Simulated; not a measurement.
# O3VCu, HSE06: a self-consistent calculation at fixed positions

Program: an electronic-structure code (development build), plane waves with its own PAW datasets. The cell matches entry 1526340 of the Crystallography Open Database, at 1.005 times its volume per atom.

## Input

Lengths are in Å, energies in eV and positions fractional. Keys for the starting density, mixing and convergence are left out.

```yaml
crystal:
  lattice:
    - [4.973315, 0.0, 0.0]
    - [2.378308, 4.861179, 0.0]
    - [-2.410484, 1.148703, 4.13716]
  atoms:
    - { symbol: O, position: [0.3546, 0.2248, 0.9717], spin: 0.0 }
    - { symbol: V, position: [0.2087, 0.9368, 0.852], spin: -2.0 }
    - { symbol: O, position: [0.0112, 0.7636, 0.5628], spin: 0.0 }
    - { symbol: O, position: [0.2734, 0.7679, 0.2073], spin: 0.0 }
    - { symbol: Cu, position: [0.2214, 0.429, 0.3612], spin: 1.0 }
kpoints:
  mp_grid: { grid: [5, 4, 4], shift: [0, 0, 0] }
magnetization:
  spin_polarized: true
scf:
  occupations: { method: fermi_dirac, width: 0.0226 }
hamiltonian:
  pseudopotentials: { kind: paw }
  xc: hse06
basis:
  ecutwfc: 420
```

## Result

- Free energy: -11231.6190 eV per cell, -2246.3238 eV per atom (its zero depends on the PAW datasets)
- Energy extrapolated to zero smearing: -11231.6190 eV per cell
- Valence electrons: 50
- k-points at the start of the run: 42
- Spin: collinear
- Total spin moment of the cell: about 0.0 μB

Electrons near each atom are the smooth valence density's integral over a sphere (radii in Å: O 0.95, V 1.40, Cu 1.40). The spheres may overlap, only waves up to 11 Å⁻¹ are summed, and the values aren't ionic charges. The spin moments are the program's own, from other spheres that don't overlap.

| Atom | Electrons | Spin moment, μB |
|---|---|---|
| O 1 | 5.47 | 0.32 |
| V 2 | 12.73 | -0.92 |
| O 3 | 5.56 | 0.32 |
| O 4 | 5.56 | 0.32 |
| Cu 5 | 17.81 | 0.52 |

Long-wave Fourier components of the smooth valence density, as the integral over the cell of the density times exp(-iG·r), in electrons:

| h k l | d, Å | Re | Im |
|---|---|---|---|
| 0 1 0 | 4.684 | -3.60 | 2.35 |
| 0 0 1 | 4.137 | -2.70 | -6.66 |
| 1 0 -1 | 4.097 | 0.13 | -2.69 |
| 1 1 0 | 4.097 | -2.21 | 11.8 |
| 1 0 0 | 3.753 | 6.39 | -33.7 |
| 1 1 -1 | 3.633 | -6.40 | -21.1 |
| 0 1 1 | 3.618 | 10.4 | 15.2 |
| 0 1 -1 | 2.756 | 16.6 | -16.3 |
| 1 -1 -1 | 2.727 | -19.9 | -13.1 |
| 1 2 0 | 2.679 | 17.4 | -1.47 |
| 1 1 1 | 2.498 | 14.6 | -6.79 |
| 2 1 -1 | 2.485 | -13.1 | -4.31 |
| 1 0 -2 | 2.462 | -18.2 | 3.55 |
| 1 -1 0 | 2.401 | 1.36 | -0.56 |

This state isn't known to be the ground state. A hybrid can settle in a wrong state on a partly filled d or f shell, so these values are doubtful.
